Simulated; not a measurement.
# B2H6Be2, r2SCAN: a self-consistent calculation at fixed positions

Program: an electronic-structure code (development build), plane waves with its own PAW datasets. The cell is a crystal's, with a point defect. It was generated, and needn't be a real material.

## Input

Lengths are in Å, energies in eV and positions fractional. Keys for the starting density, mixing and convergence are left out.

```yaml
crystal:
  lattice:
    - [2.835695, -0.01807, -2.949033]
    - [-0.006746, 2.859367, 0.011324]
    - [2.806121, 0.004578, 2.919459]
  atoms:
    - { symbol: B, position: [0.000744, 0.499855, 0.490224] }
    - { symbol: H, position: [0.494626, 0.512176, 0.019173] }
    - { symbol: Be, position: [0.012237, 0.0084, 0.993615] }
    - { symbol: Be, position: [0.508101, 0.005672, 0.502354] }
    - { symbol: H, position: [0.240381, 0.979871, 0.750667] }
    - { symbol: H, position: [0.754559, 0.997057, 0.249927] }
    - { symbol: H, position: [0.250994, 0.99704, 0.248236] }
    - { symbol: B, position: [0.761253, 0.990694, 0.73788] }
    - { symbol: H, position: [0.001165, 0.478496, 0.983884] }
    - { symbol: H, position: [0.499653, 0.510674, 0.499208] }
kpoints:
  mp_grid: { grid: [5, 6, 5], shift: [0.0, 0.0, 0.0] }
magnetization:
  spin_polarized: false
scf:
  occupations: { method: fermi_dirac }
  lower_state_search: "off"
hamiltonian:
  pseudopotentials: { kind: paw }
  xc: r2scan
basis:
  ecutwfc: 500
```

## Result

- Free energy: -578.9363 eV per cell, -57.8936 eV per atom (its zero depends on the PAW datasets)
- Energy extrapolated to zero smearing: -578.9084 eV per cell
- Valence electrons: 16
- k-points at the start of the run: 76
- Spin: not polarised

Electrons near each atom are the smooth valence density's integral over a sphere (radii in Å: B 1.15, H 0.66, Be 1.31). The spheres may overlap, only waves up to 11 Å⁻¹ are summed, and the values aren't ionic charges.

| Atom | Electrons |
|---|---|
| B 1 | 2.41 |
| H 2 | 0.51 |
| Be 3 | 3.80 |
| Be 4 | 3.73 |
| H 5 | 0.69 |
| H 6 | 0.67 |
| H 7 | 0.74 |
| B 8 | 3.39 |
| H 9 | 0.72 |
| H 10 | 0.71 |

Long-wave Fourier components of the smooth valence density, as its integral over the cell times exp(-iG·r), in electrons:

| h k l | d, Å | Re | Im |
|---|---|---|---|
| 1 0 0 | 4.088 | 1.23 | 1.17 |
| 0 0 1 | 4.046 | -1.15 | 1.18 |
| 1 0 -1 | 2.934 | 1.58 | -0.42 |
| 0 1 0 | 2.859 | 1.43 | 0.11 |
| 1 0 1 | 2.821 | -0.04 | -0.03 |
| 1 -1 0 | 2.353 | -0.10 | 0.61 |
| 0 1 1 | 2.337 | 0.07 | 0.41 |
| 1 1 0 | 2.333 | -0.05 | 0.26 |
| 0 1 -1 | 2.333 | 0.23 | -0.60 |
| 1 -1 -1 | 2.056 | 0.43 | 0.06 |
| 2 0 0 | 2.044 | 0.11 | 0.10 |
| 1 1 -1 | 2.040 | 0.40 | -0.17 |
| 0 0 2 | 2.023 | 0.06 | -0.13 |
| 1 -1 1 | 2.013 | -0.01 | -0.03 |

This state isn't known to be the ground state.
